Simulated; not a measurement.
# F6Cs2Pt, HSE06: a self-consistent calculation at fixed positions

Program: an electronic-structure code (development build), plane waves with its own PAW datasets. The cell is a known structure type with other elements put in, then strained and with its atoms displaced. It was generated, and needn't be a real material.

## Input

Lengths are in Å, energies in eV and positions fractional. Keys for the starting density, mixing and convergence are left out.

```yaml
crystal:
  lattice:
    - [0.000793, 4.292316, 4.298057]
    - [4.276597, -0.026035, 4.324885]
    - [4.291145, 4.333692, -0.040583]
  atoms:
    - { symbol: F, position: [0.221243, 0.274662, 0.736063] }
    - { symbol: F, position: [0.745521, 0.744296, 0.263891] }
    - { symbol: F, position: [0.749062, 0.256745, 0.233079] }
    - { symbol: F, position: [0.262075, 0.730972, 0.708805] }
    - { symbol: F, position: [0.203735, 0.788288, 0.263246] }
    - { symbol: F, position: [0.755633, 0.214347, 0.795113] }
    - { symbol: Cs, position: [0.271115, 0.21021, 0.27811] }
    - { symbol: Cs, position: [0.742383, 0.732011, 0.771572] }
    - { symbol: Pt, position: [0.990228, 0.015251, 0.021604] }
kpoints:
  mp_grid: { grid: [2, 2, 2], shift: [0, 0, 0] }
magnetization:
  spin_polarized: false
scf:
  occupations: { method: gaussian, width: 0.016 }
hamiltonian:
  pseudopotentials: { kind: paw }
  xc: hse06
basis:
  ecutwfc: 420
```

## Result

The hybrid ran on the mesh above. Its free energy and density were then corrected to a 4×4×4 mesh, by adding the change that a PBE run showed between the two meshes.

- Free energy: -28725.0099 eV per cell, -3191.6678 eV per atom (its zero depends on the PAW datasets)
- Valence electrons: 78
- k-points at the start of the run: 8
- Spin: not polarised

Electrons near each atom are the smooth valence density's integral over a sphere (radii in Å: F 0.96, Cs 1.40, Pt 1.40). The spheres may overlap, only waves up to 11 Å⁻¹ are summed, and the values aren't ionic charges.

| Atom | Electrons |
|---|---|
| F 1 | 6.63 |
| F 2 | 6.62 |
| F 3 | 6.69 |
| F 4 | 6.60 |
| F 5 | 6.71 |
| F 6 | 6.70 |
| Cs 7 | 6.74 |
| Cs 8 | 6.73 |
| Pt 9 | 16.80 |

Long-wave Fourier components of the smooth valence density, as the integral over the cell of the density times exp(-iG·r), in electrons:

| h k l | d, Å | Re | Im |
|---|---|---|---|
| 0 0 1 | 5.018 | 13.1 | -2.21 |
| 0 1 0 | 4.995 | 15.7 | -1.11 |
| 1 1 1 | 4.956 | 14.3 | -2.53 |
| 1 0 0 | 4.955 | 15.7 | 1.23 |
| 1 1 0 | 4.331 | 15.8 | -0.91 |
| 1 0 1 | 4.326 | 16.1 | 4.81 |
| 0 1 1 | 4.283 | 15.5 | -9.21 |
| 0 1 -1 | 3.085 | 6.51 | -0.26 |
| 1 0 -1 | 3.050 | 5.44 | 7.43 |
| 1 1 2 | 3.049 | 6.42 | -5.08 |
| 1 2 1 | 3.041 | 5.59 | -4.90 |
| 1 -1 0 | 3.038 | 6.18 | 1.56 |
| 2 1 1 | 3.037 | 5.95 | -2.17 |
| 1 1 -1 | 2.623 | 11.5 | 1.53 |

This state isn't known to be the ground state.
